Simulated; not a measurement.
# Zn2C2O6, PBE: a self-consistent calculation at fixed positions

Program: an electronic-structure code (development build), plane waves with its own PAW datasets. The cell is strained, with displaced atoms. It was generated, and needn't be a real material.

## Input

Lengths are in Å, energies in eV and positions fractional. Keys for the starting density, mixing and convergence are left out.

```yaml
crystal:
  lattice:
    - [4.468029, -0.038023, -0.089944]
    - [-2.266944, 3.970073, 0.05576]
    - [-2.341808, 1.349441, 4.818183]
  atoms:
    - { symbol: Zn, position: [0.998222, 0.991089, 0.00854] }
    - { symbol: Zn, position: [0.48364, 0.482417, 0.490193] }
    - { symbol: C, position: [0.265794, 0.747923, 0.755831] }
    - { symbol: C, position: [0.742164, 0.231842, 0.262811] }
    - { symbol: O, position: [0.543883, 0.763438, 0.741724] }
    - { symbol: O, position: [0.230779, 0.02974, 0.734544] }
    - { symbol: O, position: [0.963006, 0.475595, 0.735124] }
    - { symbol: O, position: [0.482263, 0.266403, 0.240094] }
    - { symbol: O, position: [0.744003, 0.971843, 0.243249] }
    - { symbol: O, position: [0.015865, 0.536927, 0.239622] }
kpoints:
  mp_grid: { grid: [5, 5, 4], shift: [0.0, 0.0, 0.0] }
magnetization:
  spin_polarized: false
scf:
  occupations: { method: fermi_dirac }
  lower_state_search: "off"
hamiltonian:
  pseudopotentials: { kind: paw }
  xc: pbe
basis:
  ecutwfc: 420
```

## Result

- Free energy: -10541.9946 eV per cell, -1054.1995 eV per atom (its zero depends on the PAW datasets)
- Energy extrapolated to zero smearing: -10541.9946 eV per cell
- Valence electrons: 68
- k-points at the start of the run: 51
- Spin: not polarised

Electrons near each atom are the smooth valence density's integral over a sphere (radii in Å: Zn 1.40, C 1.06, O 0.95). The spheres may overlap, only waves up to 11 Å⁻¹ are summed, and the values aren't ionic charges.

| Atom | Electrons |
|---|---|
| Zn 1 | 11.93 |
| Zn 2 | 11.91 |
| C 3 | 5.98 |
| C 4 | 6.47 |
| O 5 | 6.08 |
| O 6 | 5.97 |
| O 7 | 6.01 |
| O 8 | 6.19 |
| O 9 | 6.09 |
| O 10 | 6.03 |

Long-wave Fourier components of the smooth valence density, as the integral over the cell of the density times exp(-iG·r), in electrons:

| h k l | d, Å | Re | Im |
|---|---|---|---|
| 0 0 1 | 4.767 | -0.51 | -1.17 |
| 1 -1 -1 | 3.813 | 0.61 | 0.12 |
| 0 1 0 | 3.803 | 0.20 | -0.15 |
| 1 0 0 | 3.696 | 0.21 | 0.64 |
| 0 1 1 | 3.465 | 7.10 | 2.07 |
| 1 0 -1 | 3.443 | 6.98 | 0.45 |
| 1 -1 0 | 3.381 | 7.83 | -0.91 |
| 1 -1 -2 | 2.691 | 24.6 | -0.65 |
| 0 1 -1 | 2.644 | 24.0 | 0.70 |
| 1 0 1 | 2.581 | 23.6 | 1.71 |
| 0 0 2 | 2.383 | -10.7 | -2.60 |
| 1 0 -2 | 2.334 | 0.27 | 0.28 |
| 0 1 2 | 2.322 | 0.04 | -2.15 |
| 1 -2 -1 | 2.285 | 7.15 | -2.14 |

This state isn't known to be the ground state.
